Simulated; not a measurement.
# Hg2Cs4S4, PBE0: a self-consistent calculation at fixed positions

Program: an electronic-structure code (development build), plane waves with its own PAW datasets. The cell is a known structure type with other elements put in, at an estimated volume. It was generated, and needn't be a real material.

## Input

Lengths are in Å, energies in eV and positions fractional. Keys for the starting density, mixing and convergence are left out.

```yaml
crystal:
  lattice:
    - [7.928284, 0.0, 0.0]
    - [0.0, 10.006324, 0.0]
    - [0.0, 0.0, 4.563493]
  atoms:
    - { symbol: Hg, position: [0.5, 0.5, 0.0] }
    - { symbol: Hg, position: [0.0, 0.0, 0.0] }
    - { symbol: Cs, position: [0.39222, 0.83311, 0.5] }
    - { symbol: Cs, position: [0.60778, 0.16689, 0.5] }
    - { symbol: Cs, position: [0.89222, 0.66689, 0.5] }
    - { symbol: Cs, position: [0.10778, 0.33311, 0.5] }
    - { symbol: S, position: [0.23025, 0.59445, 0.0] }
    - { symbol: S, position: [0.76975, 0.40555, 0.0] }
    - { symbol: S, position: [0.73025, 0.90555, 0.0] }
    - { symbol: S, position: [0.26975, 0.09445, 0.0] }
kpoints:
  mp_grid: { grid: [2, 1, 3], shift: [0, 0, 0] }
magnetization:
  spin_polarized: false
scf:
  occupations: { method: fermi_dirac }
hamiltonian:
  pseudopotentials: { kind: paw }
  xc: pbe0
basis:
  ecutwfc: 420
```

## Result

The hybrid ran on the mesh above. Its free energy and density were then corrected to a 3×2×4 mesh, by adding the change that a PBE run showed between the two meshes.

- Free energy: -53946.7247 eV per cell, -5394.6725 eV per atom (its zero depends on the PAW datasets)
- Valence electrons: 100
- k-points at the start of the run: 4
- Spin: not polarised

Electrons near each atom are the smooth valence density's integral over a sphere (radii in Å: Hg 1.40, Cs 1.40, S 1.32). The spheres may overlap, only waves up to 11 Å⁻¹ are summed, and the values aren't ionic charges.

| Atom | Electrons |
|---|---|
| Hg 1 | 18.70 |
| Hg 2 | 18.70 |
| Cs 3 | 6.70 |
| Cs 4 | 6.70 |
| Cs 5 | 6.70 |
| Cs 6 | 6.70 |
| S 7 | 5.32 |
| S 8 | 5.32 |
| S 9 | 5.32 |
| S 10 | 5.32 |

Long-wave Fourier components of the smooth valence density, as its integral over the cell times exp(-iG·r), in electrons:

| h k l | d, Å | Re | Im |
|---|---|---|---|
| 1 1 0 | 6.214 | 22.6 | 0.00 |
| 1 -1 0 | 6.214 | 22.6 | 0.00 |
| 0 2 0 | 5.003 | 28.6 | 0.00 |
| 0 0 1 | 4.564 | 28.2 | 0.00 |
| 1 2 0 | 4.231 | -4.67 | 0.00 |
| 1 -2 0 | 4.231 | 4.67 | 0.00 |
| 2 0 0 | 3.964 | 18.3 | 0.00 |
| 2 1 0 | 3.686 | -12.6 | 0.00 |
| 2 -1 0 | 3.686 | 12.6 | 0.00 |
| 1 1 1 | 3.678 | 33.9 | 0.00 |
| 1 1 -1 | 3.678 | 33.9 | 0.00 |
| 1 -1 1 | 3.678 | 33.9 | 0.00 |
| 1 -1 -1 | 3.678 | 33.9 | 0.00 |
| 0 2 1 | 3.372 | 39.4 | 0.00 |

This state isn't known to be the ground state.
